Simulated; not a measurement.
# Ag4Na4O4, r2SCAN: a self-consistent calculation at fixed positions

Program: an electronic-structure code (development build), plane waves with its own PAW datasets. The cell is strained, with displaced atoms. It was generated, and needn't be a real material.

## Input

Lengths are in Å, energies in eV and positions fractional. Keys for the starting density, mixing and convergence are left out.

```yaml
crystal:
  lattice:
    - [-0.025804, -0.035185, 4.580258]
    - [4.713658, -4.792448, 2.2998]
    - [4.577409, 4.630395, -2.353007]
  atoms:
    - { symbol: Ag, position: [0.12461, 0.011609, 0.327199] }
    - { symbol: Ag, position: [0.154484, 0.684664, 0.00606] }
    - { symbol: Ag, position: [0.899632, 0.992465, 0.699737] }
    - { symbol: Ag, position: [0.815051, 0.301479, 0.008464] }
    - { symbol: Na, position: [0.480844, 0.653656, 0.659674] }
    - { symbol: Na, position: [0.111744, 0.356085, 0.65057] }
    - { symbol: Na, position: [0.503387, 0.348503, 0.347641] }
    - { symbol: Na, position: [0.835251, 0.671381, 0.335059] }
    - { symbol: O, position: [0.990474, 0.284742, 0.337503] }
    - { symbol: O, position: [0.298741, 0.704919, 0.328635] }
    - { symbol: O, position: [0.014681, 0.691277, 0.729353] }
    - { symbol: O, position: [0.648135, 0.329785, 0.675433] }
kpoints:
  mp_grid: { grid: [5, 3, 3], shift: [0.5, 0.5, 0.5] }
magnetization:
  spin_polarized: false
scf:
  occupations: { method: fermi_dirac }
  lower_state_search: "off"
hamiltonian:
  pseudopotentials: { kind: paw }
  xc: r2scan
basis:
  ecutwfc: 500
```

## Result

- Free energy: -38643.2517 eV per cell, -3220.2710 eV per atom (its zero depends on the PAW datasets)
- Energy extrapolated to zero smearing: -38643.2517 eV per cell
- Valence electrons: 136
- k-points at the start of the run: 23
- Spin: not polarised

Electrons near each atom are the smooth valence density's integral over a sphere (radii in Å: Ag 1.40, Na 1.40, O 0.95). The spheres may overlap, only waves up to 11 Å⁻¹ are summed, and the values aren't ionic charges.

| Atom | Electrons |
|---|---|
| Ag 1 | 18.53 |
| Ag 2 | 18.59 |
| Ag 3 | 18.09 |
| Ag 4 | 18.08 |
| Na 5 | 8.59 |
| Na 6 | 8.62 |
| Na 7 | 8.58 |
| Na 8 | 8.40 |
| O 9 | 5.76 |
| O 10 | 5.68 |
| O 11 | 5.79 |
| O 12 | 5.62 |

Long-wave Fourier components of the smooth valence density, as the integral over the cell of the density times exp(-iG·r), in electrons:

| h k l | d, Å | Re | Im |
|---|---|---|---|
| 0 1 0 | 6.718 | -4.16 | 0.04 |
| 0 0 1 | 6.488 | -6.31 | 0.29 |
| 0 1 -1 | 4.691 | -8.87 | 3.10 |
| 0 1 1 | 4.643 | -13.5 | 0.77 |
| 1 1 -1 | 4.141 | 27.9 | 5.29 |
| 1 0 -1 | 4.127 | 22.3 | 1.95 |
| 1 0 0 | 4.090 | 37.7 | -0.43 |
| 1 1 0 | 4.088 | 43.7 | 0.45 |
| 0 2 0 | 3.359 | -17.8 | -1.09 |
| 0 0 2 | 3.244 | -14.4 | 3.49 |
| 1 2 -1 | 3.128 | -5.47 | -5.95 |
| 1 -1 -1 | 3.109 | -15.2 | -1.97 |
| 1 -1 0 | 3.100 | -3.33 | -2.56 |
| 1 2 0 | 3.098 | -7.71 | -7.02 |

This state isn't known to be the ground state.
